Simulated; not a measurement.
# Mg8Ca4, a composed functional: a self-consistent calculation at fixed positions

Program: an electronic-structure code (development build), plane waves with its own PAW datasets. The cell is strained, with displaced atoms. It was generated, and needn't be a real material.

## Input

Lengths are in Å, energies in eV and positions fractional. Keys for the starting density, mixing and convergence are left out.

```yaml
crystal:
  lattice:
    - [3.15346, 5.348733, 0.001875]
    - [-3.083081, 5.3081, 0.080502]
    - [-0.127552, 0.077153, 10.235829]
  atoms:
    - { symbol: Mg, position: [0.034624, 0.014196, 0.040694] }
    - { symbol: Mg, position: [0.036015, 0.011692, 0.522893] }
    - { symbol: Mg, position: [0.879664, 0.808132, 0.306701] }
    - { symbol: Mg, position: [0.167313, 0.66001, 0.746489] }
    - { symbol: Mg, position: [0.330099, 0.881695, 0.200653] }
    - { symbol: Mg, position: [0.080014, 0.214865, 0.77969] }
    - { symbol: Mg, position: [0.756622, 0.398929, 0.233241] }
    - { symbol: Mg, position: [0.65691, 0.180066, 0.807346] }
    - { symbol: Ca, position: [0.418815, 0.311594, 0.071192] }
    - { symbol: Ca, position: [0.717035, 0.593236, 0.609868] }
    - { symbol: Ca, position: [0.342798, 0.391255, 0.465227] }
    - { symbol: Ca, position: [0.680216, 0.662935, 0.956962] }
kpoints:
  mp_grid: { grid: [4, 4, 2], shift: [0.5, 0.5, 0.0] }
magnetization:
  spin_polarized: false
scf:
  occupations: { method: fermi_dirac, width: 0.0639 }
  lower_state_search: "off"
hamiltonian:
  pseudopotentials: { kind: paw }
  xc: { exchange: { rpw86: 0.89, rpbe: 0.11 }, correlation: pbe }
basis:
  ecutwfc: 420
```

## Result

- Free energy: -22797.3447 eV per cell, -1899.7787 eV per atom (its zero depends on the PAW datasets)
- Energy extrapolated to zero smearing: -22797.2869 eV per cell
- Valence electrons: 120
- k-points at the start of the run: 16
- Spin: not polarised

Electrons near each atom are the smooth valence density's integral over a sphere (radii in Å: Mg 1.40, Ca 1.40). The spheres may overlap, only waves up to 11 Å⁻¹ are summed, and the values aren't ionic charges.

| Atom | Electrons |
|---|---|
| Mg 1 | 9.03 |
| Mg 2 | 8.87 |
| Mg 3 | 8.84 |
| Mg 4 | 8.89 |
| Mg 5 | 9.02 |
| Mg 6 | 8.97 |
| Mg 7 | 8.93 |
| Mg 8 | 8.94 |
| Ca 9 | 8.45 |
| Ca 10 | 8.43 |
| Ca 11 | 8.37 |
| Ca 12 | 8.44 |

Long-wave Fourier components of the smooth valence density, as its integral over the cell times exp(-iG·r), in electrons:

| h k l | d, Å | Re | Im |
|---|---|---|---|
| 0 0 1 | 10.232 | 6.46 | 1.67 |
| 1 0 0 | 5.413 | 10.4 | 3.22 |
| 0 1 0 | 5.350 | 0.89 | -2.77 |
| 1 1 0 | 5.328 | 17.4 | -4.32 |
| 0 0 2 | 5.116 | -9.25 | -5.86 |
| 1 0 -1 | 4.813 | -9.62 | -3.59 |
| 0 1 1 | 4.799 | 13.4 | -9.60 |
| 1 0 1 | 4.757 | -5.90 | 8.26 |
| 1 1 1 | 4.756 | -1.90 | -7.45 |
| 1 1 -1 | 4.696 | 4.15 | -5.27 |
| 0 1 -1 | 4.685 | -1.67 | 0.10 |
| 0 1 2 | 3.753 | 5.91 | -2.49 |
| 1 0 -2 | 3.744 | 3.28 | -6.80 |
| 1 1 2 | 3.719 | -13.6 | -5.16 |

This state isn't known to be the ground state.
